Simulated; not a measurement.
# Ti4C2S2, r2SCAN: a self-consistent calculation at fixed positions

Program: an electronic-structure code (development build), plane waves with its own PAW datasets. The cell matches entry 9008971 of the Crystallography Open Database, at 0.993 times its volume per atom.

## Input

Lengths are in Å, energies in eV and positions fractional. Keys for the starting density, mixing and convergence are left out.

```yaml
crystal:
  lattice:
    - [1.601264, 2.773469, 0.0]
    - [-1.601264, 2.773469, 0.0]
    - [0.0, 0.0, 11.173928]
  atoms:
    - { symbol: Ti, position: [0.33333, 0.33334, 0.099] }
    - { symbol: Ti, position: [0.66666, 0.66667, 0.599] }
    - { symbol: Ti, position: [0.33333, 0.33334, 0.401] }
    - { symbol: Ti, position: [0.66667, 0.66667, 0.901] }
    - { symbol: C, position: [0.0, 0.0, 0.0] }
    - { symbol: C, position: [0.0, 0.0, 0.5] }
    - { symbol: S, position: [0.66667, 0.66666, 0.25] }
    - { symbol: S, position: [0.33334, 0.33333, 0.75] }
kpoints:
  mp_grid: { grid: [6, 6, 2], shift: [0.0, 0.0, 0.0] }
magnetization:
  spin_polarized: false
scf:
  occupations: { method: fermi_dirac }
  lower_state_search: "off"
hamiltonian:
  pseudopotentials: { kind: paw }
  xc: r2scan
basis:
  ecutwfc: 500
```

## Result

- Free energy: -12343.9972 eV per cell, -1542.9996 eV per atom (its zero depends on the PAW datasets)
- Energy extrapolated to zero smearing: -12343.9696 eV per cell
- Valence electrons: 68
- k-points at the start of the run: 14
- Spin: not polarised

Electrons near each atom are the smooth valence density's integral over a sphere (radii in Å: Ti 1.40, C 1.06, S 1.32). The spheres may overlap, only waves up to 11 Å⁻¹ are summed, and the values aren't ionic charges.

| Atom | Electrons |
|---|---|
| Ti 1 | 11.31 |
| Ti 2 | 11.31 |
| Ti 3 | 11.31 |
| Ti 4 | 11.31 |
| C 5 | 3.98 |
| C 6 | 3.98 |
| S 7 | 5.67 |
| S 8 | 5.67 |

Long-wave Fourier components of the smooth valence density, as its integral over the cell times exp(-iG·r), in electrons:

| h k l | d, Å | Re | Im |
|---|---|---|---|
| 0 0 2 | 5.587 | 10.6 | 0.00 |
| 0 0 4 | 2.793 | -12.5 | 0.00 |
| 0 1 0 | 2.773 | -11.4 | 0.00 |
| 1 0 0 | 2.773 | -11.4 | 0.00 |
| 1 1 0 | 2.773 | -11.4 | 0.00 |
| 0 1 1 | 2.692 | -9.65 | 0.00 |
| 0 1 -1 | 2.692 | 9.65 | 0.00 |
| 1 0 1 | 2.692 | -9.65 | 0.00 |
| 1 0 -1 | 2.692 | 9.65 | 0.00 |
| 1 1 1 | 2.692 | 9.65 | 0.00 |
| 1 1 -1 | 2.692 | -9.65 | 0.00 |
| 0 1 2 | 2.484 | 1.62 | 0.00 |
| 0 1 -2 | 2.484 | 1.62 | 0.00 |
| 1 0 2 | 2.484 | 1.62 | 0.00 |

This state isn't known to be the ground state.
